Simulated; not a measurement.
# Ga8Ni2Sr2, PBE: a self-consistent calculation at fixed positions

Program: an electronic-structure code (development build), plane waves with its own PAW datasets. The cell is a known structure type with other elements put in, then strained and with its atoms displaced. It was generated, and needn't be a real material.

## Input

Lengths are in Å, energies in eV and positions fractional. Keys for the starting density, mixing and convergence are left out.

```yaml
crystal:
  lattice:
    - [3.991473, -0.050386, -0.029636]
    - [2.089969, -7.560291, 0.085858]
    - [0.047857, 0.08693, -6.453032]
  atoms:
    - { symbol: Ga, position: [0.459066, 0.013448, 0.987751] }
    - { symbol: Ga, position: [0.429945, 0.015896, 0.516071] }
    - { symbol: Ga, position: [0.353526, 0.338866, 0.967153] }
    - { symbol: Ga, position: [0.635977, 0.603478, 0.418289] }
    - { symbol: Ga, position: [0.700168, 0.664177, 0.99612] }
    - { symbol: Ga, position: [0.317072, 0.373472, 0.521531] }
    - { symbol: Ni, position: [0.759258, 0.450045, 0.718459] }
    - { symbol: Ni, position: [0.285878, 0.501128, 0.251563] }
    - { symbol: Sr, position: [0.147851, 0.755375, 0.726057] }
    - { symbol: Sr, position: [0.878972, 0.233548, 0.227581] }
    - { symbol: Ga, position: [0.923612, 0.195655, 0.84087] }
    - { symbol: Ga, position: [0.028431, 0.862853, 0.27521] }
kpoints:
  mp_grid: { grid: [5, 3, 3], shift: [0.0, 0.5, 0.0] }
magnetization:
  spin_polarized: false
scf:
  occupations: { method: fermi_dirac }
  lower_state_search: "off"
hamiltonian:
  pseudopotentials: { kind: paw }
  xc: pbe
basis:
  ecutwfc: 420
```

## Result

- Free energy: -49029.9034 eV per cell, -4085.8253 eV per atom (its zero depends on the PAW datasets)
- Energy extrapolated to zero smearing: -49029.8404 eV per cell
- Valence electrons: 160
- k-points at the start of the run: 23
- Spin: not polarised

Electrons near each atom are the smooth valence density's integral over a sphere (radii in Å: Ga 1.40, Ni 1.38, Sr 1.40). The spheres may overlap, only waves up to 11 Å⁻¹ are summed, and the values aren't ionic charges.

| Atom | Electrons |
|---|---|
| Ga 1 | 12.22 |
| Ga 2 | 11.96 |
| Ga 3 | 12.67 |
| Ga 4 | 12.55 |
| Ga 5 | 12.12 |
| Ga 6 | 12.70 |
| Ni 7 | 18.20 |
| Ni 8 | 18.44 |
| Sr 9 | 8.33 |
| Sr 10 | 8.52 |
| Ga 11 | 12.70 |
| Ga 12 | 11.97 |

Long-wave Fourier components of the smooth valence density, as its integral over the cell times exp(-iG·r), in electrons:

| h k l | d, Å | Re | Im |
|---|---|---|---|
| 0 1 0 | 7.531 | -27.0 | -10.8 |
| 0 0 1 | 6.451 | 2.36 | -1.51 |
| 0 1 -1 | 4.966 | -5.93 | -6.16 |
| 0 1 1 | 4.835 | 22.2 | -5.12 |
| 1 1 0 | 3.882 | -0.86 | -4.94 |
| 1 0 0 | 3.833 | -14.9 | -4.39 |
| 0 2 0 | 3.766 | 19.2 | 8.27 |
| 1 1 1 | 3.338 | 20.2 | -4.44 |
| 1 0 1 | 3.327 | -15.9 | 7.71 |
| 1 1 -1 | 3.314 | -30.9 | 3.96 |
| 0 2 -1 | 3.291 | -14.3 | 0.67 |
| 1 0 -1 | 3.264 | 22.1 | 5.77 |
| 0 0 2 | 3.225 | 0.92 | 12.8 |
| 0 2 1 | 3.214 | -18.9 | -16.0 |

This state isn't known to be the ground state.
